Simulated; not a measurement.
# PBaCu, r2SCAN: a self-consistent calculation at fixed positions

Program: an electronic-structure code (development build), plane waves with its own PAW datasets. The cell is a known structure type with other elements put in, at an estimated volume. It was generated, and needn't be a real material.

## Input

Lengths are in Å, energies in eV and positions fractional. Keys for the starting density, mixing and convergence are left out.

```yaml
crystal:
  lattice:
    - [0.0, 3.2736, 3.2736]
    - [3.2736, 0.0, 3.2736]
    - [3.2736, 3.2736, 0.0]
  atoms:
    - { symbol: P, position: [0.0, 0.0, 0.0] }
    - { symbol: Ba, position: [0.5, 0.5, 0.5] }
    - { symbol: Cu, position: [0.25, 0.25, 0.25] }
kpoints:
  mp_grid: { grid: [5, 5, 5], shift: [0.0, 0.0, 0.0] }
magnetization:
  spin_polarized: false
scf:
  occupations: { method: fermi_dirac }
  lower_state_search: "off"
hamiltonian:
  pseudopotentials: { kind: paw }
  xc: r2scan
basis:
  ecutwfc: 500
```

## Result

- Free energy: -13355.9088 eV per cell, -4451.9696 eV per atom (its zero depends on the PAW datasets)
- Energy extrapolated to zero smearing: -13355.9074 eV per cell
- Valence electrons: 34
- k-points at the start of the run: 10
- Spin: not polarised

Electrons near each atom are the smooth valence density's integral over a sphere (radii in Å: P 1.39, Ba 1.40, Cu 1.40). The spheres may overlap, only waves up to 11 Å⁻¹ are summed, and the values aren't ionic charges.

| Atom | Electrons |
|---|---|
| P 1 | 4.35 |
| Ba 2 | 7.51 |
| Cu 3 | 18.44 |

Long-wave Fourier components of the smooth valence density, as the integral over the cell of the density times exp(-iG·r), in electrons:

| h k l | d, Å | Re | Im |
|---|---|---|---|
| 0 0 1 | 3.780 | -2.16 | -16.0 |
| 0 1 0 | 3.780 | -2.16 | -16.0 |
| 1 0 0 | 3.780 | -2.16 | -16.0 |
| 1 1 1 | 3.780 | -2.16 | 16.0 |
| 0 1 1 | 3.274 | -8.98 | 0.00 |
| 1 0 1 | 3.274 | -8.98 | 0.00 |
| 1 1 0 | 3.274 | -8.98 | 0.00 |
| 0 1 -1 | 2.315 | 15.2 | 0.00 |
| 1 0 -1 | 2.315 | 15.2 | 0.00 |
| 1 1 2 | 2.315 | 15.2 | 0.00 |
| 1 2 1 | 2.315 | 15.2 | 0.00 |
| 1 -1 0 | 2.315 | 15.2 | 0.00 |
| 2 1 1 | 2.315 | 15.2 | 0.00 |
| 0 1 2 | 1.974 | -0.69 | 11.3 |

This state isn't known to be the ground state.
